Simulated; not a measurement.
# B2U, PBE: a self-consistent calculation at fixed positions

Program: an electronic-structure code (development build), plane waves with its own PAW datasets. The cell is a known structure type with other elements put in, at an estimated volume. It was generated, and needn't be a real material.

## Input

Lengths are in Å, energies in eV and positions fractional. Keys for the starting density, mixing and convergence are left out.

```yaml
crystal:
  lattice:
    - [1.63220344, 2.82705936, 0.0]
    - [-1.63220344, 2.82705936, 0.0]
    - [0.0, 0.0, 4.09984776]
  atoms:
    - { symbol: B, position: [0.3333, 0.3334, 0.5] }
    - { symbol: B, position: [0.6666, 0.6667, 0.5] }
    - { symbol: U, position: [0.0, 0.0, 0.0], spin: 2, spin_axis: [1.0, 0.0, 0.0] }
kpoints:
  mp_grid: { grid: [6, 6, 5], shift: [0.0, 0.0, 0.0] }
magnetization:
  noncollinear: true
  spin_orbit: false
  spin_spiral: { q: [0.0, 0.0, 0.0] }
scf:
  occupations: { method: fermi_dirac }
hamiltonian:
  pseudopotentials: { kind: paw }
  xc: pbe
basis:
  ecutwfc: 420
```

## Result

- Free energy: -14403.8323 eV per cell, -4801.2774 eV per atom (its zero depends on the PAW datasets)
- Energy extrapolated to zero smearing: -14403.7727 eV per cell
- Valence electrons: 20
- k-points at the start of the run: 39
- Spin: spinor wavefunctions

Electrons near each atom are the smooth valence density's integral over a sphere (radii in Å: B 1.15, U 1.40). The spheres may overlap, only waves up to 11 Å⁻¹ are summed, and the values aren't ionic charges. The spin moments are the program's own, under a smooth weight round each atom that overlaps its neighbours', so an atom can show some of a neighbour's spin and they needn't add up to the total. Each is in the spiral's frame at its atom.

| Atom | Electrons | Spin moment (x, y, z), μB |
|---|---|---|
| B 1 | 2.99 | -0.01, 0.00, 0.00 |
| B 2 | 2.99 | -0.01, 0.00, 0.00 |
| U 3 | 11.03 | 0.34, 0.00, 0.00 |

Long-wave Fourier components of the smooth valence density, as the integral over the cell of the density times exp(-iG·r), in electrons:

| h k l | d, Å | Re | Im |
|---|---|---|---|
| 0 0 1 | 4.100 | 4.24 | 0.00 |
| 1 1 0 | 2.827 | 3.53 | 0.00 |
| 0 1 0 | 2.827 | 3.53 | 0.00 |
| 1 0 0 | 2.827 | 3.53 | 0.00 |
| 1 1 1 | 2.327 | 3.92 | 0.00 |
| 1 1 -1 | 2.327 | 3.92 | 0.00 |
| 0 1 1 | 2.327 | 3.92 | 0.00 |
| 0 1 -1 | 2.327 | 3.92 | 0.00 |
| 1 0 1 | 2.327 | 3.92 | 0.00 |
| 1 0 -1 | 2.327 | 3.92 | 0.00 |
| 0 0 2 | 2.050 | 3.16 | 0.00 |
| 1 1 2 | 1.660 | 0.63 | 0.00 |
| 1 1 -2 | 1.660 | 0.63 | 0.00 |
| 0 1 2 | 1.660 | 0.63 | 0.00 |

This state isn't known to be the ground state. An open f shell has many self-consistent states, and a run often ends in a higher one.
